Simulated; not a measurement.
# P2Na2, a composed functional: a self-consistent calculation at fixed positions

Program: an electronic-structure code (development build), plane waves with its own PAW datasets. The cell is a known structure type with other elements put in, at an estimated volume. It was generated, and needn't be a real material.

## Input

Lengths are in Å, energies in eV and positions fractional. Keys for the starting density, mixing and convergence are left out.

```yaml
crystal:
  lattice:
    - [0.0, 3.399459, 3.399459]
    - [3.399459, 0.0, 3.399459]
    - [3.399459, 3.399459, 0.0]
  atoms:
    - { symbol: P, position: [0.5, 0.5, 0.5] }
    - { symbol: P, position: [0.75, 0.75, 0.75] }
    - { symbol: Na, position: [0.0, 0.0, 0.0] }
    - { symbol: Na, position: [0.25, 0.25, 0.25] }
kpoints:
  mp_grid: { grid: [5, 5, 5], shift: [0.0, 0.0, 0.0] }
magnetization:
  spin_polarized: false
scf:
  occupations: { method: gaussian, width: 0.0347 }
  lower_state_search: "off"
hamiltonian:
  pseudopotentials: { kind: paw }
  xc: { exchange: { b88: 0.41, pbe: 0.59 }, correlation: lda }
basis:
  ecutwfc: 420
```

## Result

- Free energy: -4541.9334 eV per cell, -1135.4833 eV per atom (its zero depends on the PAW datasets)
- Energy extrapolated to zero smearing: -4541.9325 eV per cell
- Valence electrons: 28
- k-points at the start of the run: 10
- Spin: not polarised

Electrons near each atom are the smooth valence density's integral over a sphere (radii in Å: P 1.39, Na 1.40). The spheres may overlap, only waves up to 11 Å⁻¹ are summed, and the values aren't ionic charges.

| Atom | Electrons |
|---|---|
| P 1 | 4.17 |
| P 2 | 4.17 |
| Na 3 | 8.32 |
| Na 4 | 8.32 |

Long-wave Fourier components of the smooth valence density, as its integral over the cell times exp(-iG·r), in electrons:

| h k l | d, Å | Re | Im |
|---|---|---|---|
| 0 0 1 | 3.925 | 4.47 | -4.47 |
| 0 1 0 | 3.925 | 4.47 | -4.47 |
| 1 0 0 | 3.925 | 4.47 | -4.47 |
| 1 1 1 | 3.925 | 4.47 | 4.47 |
| 0 1 -1 | 2.404 | 13.7 | 0.00 |
| 1 0 -1 | 2.404 | 13.7 | 0.00 |
| 1 1 2 | 2.404 | 13.7 | 0.00 |
| 1 2 1 | 2.404 | 13.7 | 0.00 |
| 1 -1 0 | 2.404 | 13.7 | 0.00 |
| 2 1 1 | 2.404 | 13.7 | 0.00 |
| 0 1 2 | 2.050 | 5.08 | 5.08 |
| 0 2 1 | 2.050 | 5.08 | 5.08 |
| 1 0 2 | 2.050 | 5.08 | 5.08 |
| 1 1 -1 | 2.050 | 5.08 | -5.08 |

This state isn't known to be the ground state.
